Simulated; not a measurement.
# K2Sn2As2, a composed functional: a self-consistent calculation at fixed positions

Program: an electronic-structure code (development build), plane waves with its own PAW datasets. The cell is a known structure type with other elements put in, at an estimated volume, with no exact symmetry. It was generated, and needn't be a real material.

## Input

Lengths are in Å, energies in eV and positions fractional. Keys for the starting density, mixing and convergence are left out.

```yaml
crystal:
  lattice:
    - [4.14566514, 0.01291777, -0.02540073]
    - [-2.06164551, 3.62195924, -0.00589755]
    - [-0.07936134, -0.06709428, 13.02333304]
  atoms:
    - { symbol: K, position: [0.338191, 0.655328, 0.022152] }
    - { symbol: K, position: [0.64369, 0.290602, 0.511483] }
    - { symbol: Sn, position: [0.015486, 0.036959, 0.290265] }
    - { symbol: Sn, position: [0.955161, 0.97907, 0.777221] }
    - { symbol: As, position: [0.338495, 0.62237, 0.661202] }
    - { symbol: As, position: [0.706252, 0.355768, 0.184931] }
kpoints:
  mp_grid: { grid: [5, 5, 2], shift: [0.0, 0.5, 0.0] }
magnetization:
  spin_polarized: false
scf:
  occupations: { method: fermi_dirac, width: 0.0362 }
  lower_state_search: "off"
hamiltonian:
  pseudopotentials: { kind: paw }
  xc: { exchange: { rpw86: 0.44, slater: 0.56 }, correlation: pbe }
basis:
  ecutwfc: 420
```

## Result

- Free energy: -24496.7249 eV per cell, -4082.7875 eV per atom (its zero depends on the PAW datasets)
- Energy extrapolated to zero smearing: -24496.7249 eV per cell
- Valence electrons: 76
- k-points at the start of the run: 26
- Spin: not polarised

Electrons near each atom are the smooth valence density's integral over a sphere (radii in Å: K 1.40, Sn 1.40, As 1.40). The spheres may overlap, only waves up to 11 Å⁻¹ are summed, and the values aren't ionic charges.

| Atom | Electrons |
|---|---|
| K 1 | 7.85 |
| K 2 | 7.88 |
| Sn 3 | 12.19 |
| Sn 4 | 12.13 |
| As 5 | 13.98 |
| As 6 | 14.02 |

Long-wave Fourier components of the smooth valence density, as the integral over the cell of the density times exp(-iG·r), in electrons:

| h k l | d, Å | Re | Im |
|---|---|---|---|
| 0 0 1 | 13.022 | -3.10 | -1.34 |
| 0 0 2 | 6.511 | -22.6 | -15.5 |
| 0 0 3 | 4.341 | 2.26 | 2.59 |
| 0 1 0 | 3.628 | -1.31 | -2.80 |
| 1 0 0 | 3.609 | 2.71 | 2.55 |
| 1 -1 0 | 3.590 | 3.66 | 5.15 |
| 0 1 -1 | 3.504 | 15.8 | 3.21 |
| 1 0 -1 | 3.492 | -11.7 | 2.85 |
| 0 1 1 | 3.486 | -17.6 | 3.52 |
| 1 -1 -1 | 3.466 | 15.4 | -3.90 |
| 1 0 1 | 3.464 | 15.0 | -1.53 |
| 1 -1 1 | 3.456 | -17.4 | 4.49 |
| 0 0 4 | 3.256 | 13.6 | 1.63 |
| 0 1 -2 | 3.183 | -13.3 | -17.2 |

This state isn't known to be the ground state.
